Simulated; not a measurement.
# Sn2Li4Au2, a composed functional: a self-consistent calculation at fixed positions

Program: an electronic-structure code (development build), plane waves with its own PAW datasets. The cell is a slab in vacuum. It was generated, and needn't be a real material.

## Input

Lengths are in Å, energies in eV and positions fractional. Keys for the starting density, mixing and convergence are left out.

```yaml
crystal:
  lattice:
    - [4.304006, 0.0, 0.0]
    - [-2.030981, -3.935465, 0.0]
    - [0.0, 0.0, 23.43710494]
  atoms:
    - { symbol: Sn, position: [0.195141, 0.785667, 0.43760835] }
    - { symbol: Sn, position: [0.556004, 0.490405, 0.5938498] }
    - { symbol: Li, position: [0.537964, 0.451364, 0.36267278] }
    - { symbol: Li, position: [0.912326, 0.139694, 0.50994319] }
    - { symbol: Li, position: [0.531243, 0.438746, 0.47651376] }
    - { symbol: Li, position: [0.916328, 0.125314, 0.63732722] }
    - { symbol: Au, position: [0.88957, 0.131674, 0.39820079] }
    - { symbol: Au, position: [0.254076, 0.788516, 0.55359677] }
kpoints:
  mp_grid: { grid: [5, 5, 1], shift: [0.0, 0.5, 0.0] }
magnetization:
  spin_polarized: false
scf:
  occupations: { method: fermi_dirac, width: 0.0361 }
  lower_state_search: "off"
hamiltonian:
  pseudopotentials: { kind: paw }
  xc: { exchange: r2scan, correlation: pbesol }
efield:
  axis: 3
  dipole_correction: true
  amplitude: -0.097
basis:
  ecutwfc: 500
```

## Result

- Free energy: -39274.2305 eV per cell, -4909.2788 eV per atom (its zero depends on the PAW datasets)
- Energy extrapolated to zero smearing: -39274.2204 eV per cell
- Valence electrons: 78
- k-points at the start of the run: 13
- Spin: not polarised

Electrons near each atom are the smooth valence density's integral over a sphere (radii in Å: Sn 1.40, Li 1.40, Au 1.40). The spheres may overlap, only waves up to 11 Å⁻¹ are summed, and the values aren't ionic charges.

| Atom | Electrons |
|---|---|
| Sn 1 | 12.45 |
| Sn 2 | 12.46 |
| Li 3 | 2.66 |
| Li 4 | 2.89 |
| Li 5 | 2.91 |
| Li 6 | 2.54 |
| Au 7 | 18.00 |
| Au 8 | 18.07 |

Long-wave Fourier components of the smooth valence density, as its integral over the cell times exp(-iG·r), in electrons:

| h k l | d, Å | Re | Im |
|---|---|---|---|
| 0 0 1 | 23.437 | -67.0 | -2.84 |
| 0 0 2 | 11.719 | 39.0 | 3.66 |
| 0 0 3 | 7.812 | -6.25 | -1.55 |
| 0 0 4 | 5.859 | -18.9 | -2.78 |
| 0 0 5 | 4.687 | 30.0 | 7.39 |
| 0 1 0 | 3.936 | 4.11 | 7.95 |
| 0 0 6 | 3.906 | -27.9 | -10.1 |
| 0 1 1 | 3.881 | -9.86 | -17.3 |
| 0 1 -1 | 3.881 | 2.42 | -1.13 |
| 1 0 0 | 3.825 | 3.97 | -7.92 |
| 1 0 1 | 3.775 | 0.87 | -0.52 |
| 1 0 -1 | 3.775 | -7.38 | 18.9 |
| 0 1 2 | 3.731 | 12.8 | 25.2 |
| 0 1 -2 | 3.731 | -7.48 | -1.45 |

This state isn't known to be the ground state.
